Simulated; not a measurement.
# Zn2I4, PBEsol with spin-orbit coupling: a self-consistent calculation at fixed positions

Program: an electronic-structure code (development build), plane waves with its own PAW datasets. The cell is a known structure type with other elements put in, at an estimated volume. It was generated, and needn't be a real material.

## Input

Lengths are in Å, energies in eV and positions fractional. Keys for the starting density, mixing and convergence are left out.

```yaml
crystal:
  lattice:
    - [4.127797, 0.0, 0.0]
    - [-2.063898, 3.574779, 0.0]
    - [0.0, 0.0, 13.308251]
  atoms:
    - { symbol: Zn, position: [0.33333, 0.66667, 0.0] }
    - { symbol: Zn, position: [0.66666, 0.33333, 0.5] }
    - { symbol: I, position: [0.33333, 0.66667, 0.375] }
    - { symbol: I, position: [0.66666, 0.33333, 0.875] }
    - { symbol: I, position: [0.0, 0.0, 0.625] }
    - { symbol: I, position: [0.0, 0.0, 0.125] }
kpoints:
  mp_grid: { grid: [5, 5, 2], shift: [0.0, 0.0, 0.0] }
magnetization:
  noncollinear: true
  spin_orbit: true
scf:
  occupations: { method: fermi_dirac }
hamiltonian:
  pseudopotentials: { kind: paw_fr }
  xc: pbesol
basis:
  ecutwfc: 420
```

## Result

- Free energy: -36305.6235 eV per cell, -6050.9372 eV per atom (its zero depends on the PAW datasets)
- Energy extrapolated to zero smearing: -36305.6233 eV per cell
- Valence electrons: 92
- k-points at the start of the run: 10
- Spin: spinor wavefunctions, with every site's spin moment under 0.01 μB

Electrons near each atom are the smooth valence density's integral over a sphere (radii in Å: Zn 1.40, I 1.40). The spheres may overlap, only waves up to 11 Å⁻¹ are summed, and the values aren't ionic charges.

| Atom | Electrons |
|---|---|
| Zn 1 | 10.91 |
| Zn 2 | 10.91 |
| I 3 | 15.06 |
| I 4 | 15.06 |
| I 5 | 15.05 |
| I 6 | 15.05 |

Long-wave Fourier components of the smooth valence density, as the integral over the cell of the density times exp(-iG·r), in electrons:

| h k l | d, Å | Re | Im |
|---|---|---|---|
| 0 0 2 | 6.654 | 21.8 | 0.00 |
| 0 1 0 | 3.575 | 2.46 | 0.00 |
| 1 0 0 | 3.575 | 2.46 | 0.00 |
| 1 -1 0 | 3.575 | 2.46 | 0.00 |
| 0 1 1 | 3.452 | 13.8 | 1.68 |
| 0 1 -1 | 3.452 | -13.8 | 1.68 |
| 1 0 1 | 3.452 | -13.8 | -1.68 |
| 1 0 -1 | 3.452 | 13.8 | -1.68 |
| 1 -1 1 | 3.452 | 13.8 | 1.68 |
| 1 -1 -1 | 3.452 | -13.8 | 1.68 |
| 0 0 4 | 3.327 | -26.3 | 0.00 |
| 1 -1 2 | 3.149 | -8.55 | -31.6 |
| 1 -1 -2 | 3.149 | -8.55 | 31.6 |
| 0 1 2 | 3.149 | -8.55 | -31.6 |

This state isn't known to be the ground state.
